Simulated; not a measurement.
# NiTe, r2SCAN +U: a self-consistent calculation at fixed positions

Program: an electronic-structure code (development build), plane waves with its own PAW datasets. The cell is a known structure type with other elements put in, at an estimated volume. It was generated, and needn't be a real material.

## Input

Lengths are in Å, energies in eV and positions fractional. Keys for the starting density, mixing and convergence are left out.

```yaml
crystal:
  lattice:
    - [0.0, 2.84235311, 2.84235311]
    - [2.84235311, 0.0, 2.84235311]
    - [2.84235311, 2.84235311, 0.0]
  atoms:
    - { symbol: Ni, position: [0.0, 0.0, 0.0], spin: 2.0 }
    - { symbol: Te, position: [0.5, 0.5, 0.5] }
kpoints:
  mp_grid: { grid: [6, 6, 6], shift: [0.0, 0.0, 0.0] }
magnetization:
  spin_polarized: true
scf:
  occupations: { method: fermi_dirac }
  lower_state_search: "off"
hamiltonian:
  pseudopotentials: { kind: paw }
  xc: r2scan
  hubbard:
    projectors: all-electron-ortho-atomic
    sites: [{ species: Ni, l: d, u_eff: 6.97 }]
basis:
  ecutwfc: 500
```

## Result

- Free energy: -12838.3526 eV per cell, -6419.1763 eV per atom (its zero depends on the PAW datasets)
- Energy extrapolated to zero smearing: -12838.3486 eV per cell
- Valence electrons: 34
- k-points at the start of the run: 16
- Spin: collinear
- Total spin moment of the cell: about 2.0 μB

Electrons near each atom are the smooth valence density's integral over a sphere (radii in Å: Ni 1.38, Te 1.40). The spheres may overlap, only waves up to 11 Å⁻¹ are summed, and the values aren't ionic charges. The spin moments are the program's own, from other spheres that don't overlap.

| Atom | Electrons | Spin moment, μB |
|---|---|---|
| Ni 1 | 16.92 | 1.80 |
| Te 2 | 14.15 | 0.09 |

Eigenvalues of the Hubbard occupation matrices (spin up; spin down):

- Ni 1 3d: 1.00 1.00 1.00 1.00 1.00; 0.13 0.13 1.00 1.00 1.00

Long-wave Fourier components of the smooth valence density, as the integral over the cell of the density times exp(-iG·r), in electrons:

| h k l | d, Å | Re | Im |
|---|---|---|---|
| 0 0 1 | 3.282 | 3.78 | 0.00 |
| 0 1 0 | 3.282 | 3.78 | 0.00 |
| 1 0 0 | 3.282 | 3.78 | 0.00 |
| 1 1 1 | 3.282 | 3.78 | 0.00 |
| 0 1 1 | 2.842 | 22.0 | 0.00 |
| 1 0 1 | 2.842 | 22.0 | 0.00 |
| 1 1 0 | 2.842 | 22.0 | 0.00 |
| 1 2 1 | 2.010 | 16.5 | 0.00 |
| 2 1 1 | 2.010 | 16.5 | 0.00 |
| 0 1 -1 | 2.010 | 16.5 | 0.00 |
| 1 0 -1 | 2.010 | 16.5 | 0.00 |
| 1 1 2 | 2.010 | 16.5 | 0.00 |
| 1 -1 0 | 2.010 | 16.5 | 0.00 |
| 0 1 2 | 1.714 | 4.36 | 0.00 |

This state isn't known to be the ground state.
